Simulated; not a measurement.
# NiAg2O2, CAM-B3LYP: a self-consistent calculation at fixed positions

Program: an electronic-structure code (development build), plane waves with its own PAW datasets. The cell is strained, with displaced atoms. It was generated, and needn't be a real material.

## Input

Lengths are in Å, energies in eV and positions fractional. Keys for the starting density, mixing and convergence are left out.

```yaml
crystal:
  lattice:
    - [2.870461, 0.041483, -0.011897]
    - [-1.399306, 2.476492, -0.001947]
    - [-1.455901, 0.786651, 8.264818]
  atoms:
    - { symbol: Ni, position: [0.973305, 0.043648, 0.970599], spin: 2.0 }
    - { symbol: Ag, position: [0.190365, 0.753294, 0.649704] }
    - { symbol: Ag, position: [0.731376, 0.131722, 0.328962] }
    - { symbol: O, position: [0.444038, 0.709607, 0.113198] }
    - { symbol: O, position: [0.663232, 0.378464, 0.890796] }
kpoints:
  mp_grid: { grid: [7, 7, 2], shift: [0, 0, 0] }
magnetization:
  spin_polarized: true
scf:
  occupations: { method: fermi_dirac }
hamiltonian:
  pseudopotentials: { kind: paw }
  xc: cam_b3lyp
basis:
  ecutwfc: 420
```

## Result

- Free energy: -22199.6389 eV per cell, -4439.9278 eV per atom (its zero depends on the PAW datasets)
- Energy extrapolated to zero smearing: -22199.6388 eV per cell
- Valence electrons: 68
- k-points at the start of the run: 50
- Spin: collinear
- Total spin moment of the cell: about 0.8 μB

Electrons near each atom are the smooth valence density's integral over a sphere (radii in Å: Ni 1.38, Ag 1.40, O 0.95). The spheres may overlap, only waves up to 11 Å⁻¹ are summed, and the values aren't ionic charges. The spin moments are the program's own, from other spheres that don't overlap.

| Atom | Electrons | Spin moment, μB |
|---|---|---|
| Ni 1 | 19.34 | 0.77 |
| Ag 2 | 18.03 | -0.04 |
| Ag 3 | 18.07 | -0.02 |
| O 4 | 5.70 | 0.04 |
| O 5 | 5.98 | 0.05 |

Long-wave Fourier components of the smooth valence density, as the integral over the cell of the density times exp(-iG·r), in electrons:

| h k l | d, Å | Re | Im |
|---|---|---|---|
| 0 0 1 | 8.261 | 6.69 | 1.73 |
| 0 0 2 | 4.131 | 3.13 | 3.63 |
| 0 0 3 | 2.754 | 29.7 | 11.6 |
| 1 0 0 | 2.504 | 9.04 | 4.77 |
| 0 1 0 | 2.485 | 15.4 | 0.60 |
| 1 0 -1 | 2.474 | -8.43 | -3.20 |
| 1 -1 -1 | 2.446 | 6.97 | 3.10 |
| 0 1 1 | 2.444 | -5.87 | -10.2 |
| 1 -1 0 | 2.409 | -8.55 | 7.19 |
| 1 0 1 | 2.326 | 18.9 | 11.3 |
| 0 1 -1 | 2.320 | 15.1 | 0.03 |
| 1 -1 -2 | 2.287 | 20.1 | -2.88 |
| 1 0 -2 | 2.255 | 30.9 | -1.50 |
| 0 1 2 | 2.224 | 27.8 | 5.72 |

This state isn't known to be the ground state.
